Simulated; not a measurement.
# K2CdSe2O6S, r2SCAN: a self-consistent calculation at fixed positions

Program: an electronic-structure code (development build), plane waves with its own PAW datasets. The cell is a crystal's, with a point defect. It was generated, and needn't be a real material.

## Input

Lengths are in Å, energies in eV and positions fractional. Keys for the starting density, mixing and convergence are left out.

```yaml
crystal:
  lattice:
    - [5.820129, 0.088571, -0.040522]
    - [-2.83336, 5.116108, 0.017341]
    - [-0.096059, -3.443996, 6.45609]
  atoms:
    - { symbol: K, position: [0.818665, 0.638693, 0.430067] }
    - { symbol: K, position: [0.181311, 0.360128, 0.567465] }
    - { symbol: Cd, position: [0.003416, 0.016867, 0.006105] }
    - { symbol: Se, position: [0.630696, 0.247841, 0.861874] }
    - { symbol: Se, position: [0.373382, 0.766318, 0.12843] }
    - { symbol: O, position: [0.740467, 0.015365, 0.772559] }
    - { symbol: O, position: [0.760952, 0.492574, 0.737627] }
    - { symbol: O, position: [0.280202, 0.040481, 0.764282] }
    - { symbol: O, position: [0.257285, 0.982938, 0.232785] }
    - { symbol: O, position: [0.721754, 0.997465, 0.25164] }
    - { symbol: O, position: [0.263905, 0.517571, 0.247259] }
    - { symbol: S, position: [0.541125, 0.031291, 0.426369] }
kpoints:
  mp_grid: { grid: [4, 4, 3], shift: [0.5, 0.0, 0.5] }
magnetization:
  spin_polarized: false
scf:
  occupations: { method: cold, width: 0.0211 }
  lower_state_search: "off"
hamiltonian:
  pseudopotentials: { kind: paw }
  xc: r2scan
basis:
  ecutwfc: 500
```

## Result

- Free energy: -26616.1052 eV per cell, -2218.0088 eV per atom (its zero depends on the PAW datasets)
- Energy extrapolated to zero smearing: -26616.1052 eV per cell
- Valence electrons: 112
- k-points at the start of the run: 24
- Spin: not polarised

Electrons near each atom are the smooth valence density's integral over a sphere (radii in Å: K 1.40, Cd 1.40, Se 1.40, O 0.95, S 1.32). The spheres may overlap, only waves up to 11 Å⁻¹ are summed, and the values aren't ionic charges.

| Atom | Electrons |
|---|---|
| K 1 | 7.83 |
| K 2 | 7.82 |
| Cd 3 | 18.62 |
| Se 4 | 16.36 |
| Se 5 | 17.10 |
| O 6 | 5.78 |
| O 7 | 5.61 |
| O 8 | 5.70 |
| O 9 | 5.89 |
| O 10 | 5.88 |
| O 11 | 5.65 |
| S 12 | 6.37 |

Long-wave Fourier components of the smooth valence density, as its integral over the cell times exp(-iG·r), in electrons:

| h k l | d, Å | Re | Im |
|---|---|---|---|
| 0 0 1 | 6.454 | 20.3 | -2.44 |
| 0 1 -1 | 4.986 | -2.97 | 2.91 |
| 1 0 0 | 4.947 | -2.64 | 0.95 |
| 1 -1 0 | 4.858 | -4.77 | 0.93 |
| 1 0 -1 | 4.560 | 22.2 | -4.06 |
| 0 1 0 | 4.551 | 23.7 | -3.50 |
| 1 -1 1 | 4.424 | 19.8 | 3.01 |
| 0 1 -2 | 3.531 | -14.5 | -2.38 |
| 1 0 1 | 3.500 | -15.3 | -0.82 |
| 1 -1 -1 | 3.499 | -15.5 | -0.39 |
| 0 0 2 | 3.227 | -6.98 | 1.51 |
| 1 0 -2 | 3.111 | 42.8 | 2.53 |
| 0 1 1 | 3.096 | 41.6 | -3.04 |
| 1 -1 2 | 3.045 | 37.4 | -0.40 |

This state isn't known to be the ground state.
